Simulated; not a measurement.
# W2O4, r2SCAN: a self-consistent calculation at fixed positions

Program: an electronic-structure code (development build), plane waves with its own PAW datasets. The cell is a known structure type with other elements put in, at an estimated volume. It was generated, and needn't be a real material.

## Input

Lengths are in Å, energies in eV and positions fractional. Keys for the starting density, mixing and convergence are left out.

```yaml
crystal:
  lattice:
    - [4.81422159, 0.0, 0.0]
    - [0.0, 4.81422159, 0.0]
    - [0.0, 0.0, 3.16463664]
  atoms:
    - { symbol: W, position: [0.0, 0.0, 0.0], spin: 2.0 }
    - { symbol: W, position: [0.5, 0.5, 0.5], spin: 2.0 }
    - { symbol: O, position: [0.304, 0.304, 0.0] }
    - { symbol: O, position: [0.696, 0.696, 0.0] }
    - { symbol: O, position: [0.804, 0.196, 0.5] }
    - { symbol: O, position: [0.196, 0.804, 0.5] }
kpoints:
  mp_grid: { grid: [4, 4, 6], shift: [0.0, 0.0, 0.5] }
magnetization:
  spin_polarized: true
scf:
  occupations: { method: fermi_dirac, width: 0.0106 }
hamiltonian:
  pseudopotentials: { kind: paw }
  xc: r2scan
basis:
  ecutwfc: 500
```

## Result

- Free energy: -23069.4042 eV per cell, -3844.9007 eV per atom (its zero depends on the PAW datasets)
- Energy extrapolated to zero smearing: -23069.4040 eV per cell
- Valence electrons: 52
- k-points at the start of the run: 18
- Spin: collinear
- Total spin moment of the cell: about 4.0 μB

Electrons near each atom are the smooth valence density's integral over a sphere (radii in Å: W 1.40, O 0.95). The spheres may overlap, only waves up to 11 Å⁻¹ are summed, and the values aren't ionic charges. The spin moments are the program's own, from other spheres that don't overlap.

| Atom | Electrons | Spin moment, μB |
|---|---|---|
| W 1 | 12.58 | 1.07 |
| W 2 | 12.58 | 1.07 |
| O 3 | 5.79 | 0.02 |
| O 4 | 5.79 | 0.02 |
| O 5 | 5.79 | 0.02 |
| O 6 | 5.79 | 0.02 |

Long-wave Fourier components of the smooth valence density, as its integral over the cell times exp(-iG·r), in electrons:

| h k l | d, Å | Re | Im |
|---|---|---|---|
| 1 1 0 | 3.404 | 18.4 | 0.00 |
| 1 -1 0 | 3.404 | 18.4 | 0.00 |
| 0 1 1 | 2.644 | 6.99 | 0.00 |
| 0 1 -1 | 2.644 | 6.99 | 0.00 |
| 1 0 1 | 2.644 | 6.99 | 0.00 |
| 1 0 -1 | 2.644 | 6.99 | 0.00 |
| 0 2 0 | 2.407 | -0.66 | 0.00 |
| 2 0 0 | 2.407 | -0.66 | 0.00 |
| 1 1 1 | 2.318 | -12.9 | 0.00 |
| 1 1 -1 | 2.318 | -12.9 | 0.00 |
| 1 -1 1 | 2.318 | 12.9 | 0.00 |
| 1 -1 -1 | 2.318 | 12.9 | 0.00 |
| 1 2 0 | 2.153 | 7.99 | 0.00 |
| 1 -2 0 | 2.153 | -7.99 | 0.00 |

This state isn't known to be the ground state.
